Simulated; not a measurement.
# Pd, PBE: a self-consistent calculation at fixed positions

Program: an electronic-structure code (development build), plane waves with its own PAW datasets. The system is an isolated atom, molecule or cluster in a periodic box.

## Input

Lengths are in Å, energies in eV and positions fractional. Keys for the starting density, mixing and convergence are left out.

```yaml
crystal:
  lattice:
    - [9.755821, 0.0, 0.0]
    - [0.0, 9.124699, 0.0]
    - [0.0, 0.0, 10.674898]
  atoms:
    - { symbol: Pd, position: [0.70134, 0.293512, 0.515534] }
kpoints:
  mp_grid: { grid: [1, 1, 1], shift: [0.0, 0.0, 0.0] }
magnetization:
  spin_polarized: false
scf:
  occupations: { method: fermi_dirac, width: 0.0108 }
  lower_state_search: "off"
hamiltonian:
  pseudopotentials: { kind: paw }
  xc: pbe
basis:
  ecutwfc: 420
```

## Result

- Free energy: -6969.1385 eV per cell, -6969.1385 eV per atom (its zero depends on the PAW datasets)
- Energy extrapolated to zero smearing: -6969.1385 eV per cell
- Valence electrons: 18
- k-points at the start of the run: 1
- Spin: not polarised

Electrons near each atom are the smooth valence density's integral over a sphere (radii in Å: Pd 1.40). The spheres may overlap, only waves up to 11 Å⁻¹ are summed, and the values aren't ionic charges.

| Atom | Electrons |
|---|---|
| Pd 1 | 17.00 |

Long-wave Fourier components of the smooth valence density, as its integral over the cell times exp(-iG·r), in electrons:

| h k l | d, Å | Re | Im |
|---|---|---|---|
| 0 0 1 | 10.675 | -17.3 | 1.69 |
| 1 0 0 | 9.756 | -5.18 | 16.4 |
| 0 1 0 | 9.125 | -4.62 | -16.5 |
| 1 0 1 | 7.201 | 3.43 | -16.2 |
| 1 0 -1 | 7.201 | 6.52 | -15.3 |
| 0 1 1 | 6.936 | 5.99 | 15.4 |
| 0 1 -1 | 6.936 | 2.89 | 16.2 |
| 1 1 0 | 6.664 | 16.4 | 0.53 |
| 1 -1 0 | 6.664 | -13.7 | -8.97 |
| 1 1 1 | 5.653 | -15.8 | 1.03 |
| 1 1 -1 | 5.653 | -15.7 | -2.05 |
| 1 -1 1 | 5.653 | 14.0 | 7.33 |
| 1 -1 -1 | 5.653 | 12.3 | 9.91 |
| 0 0 2 | 5.337 | 15.3 | -3.03 |

This state isn't known to be the ground state.
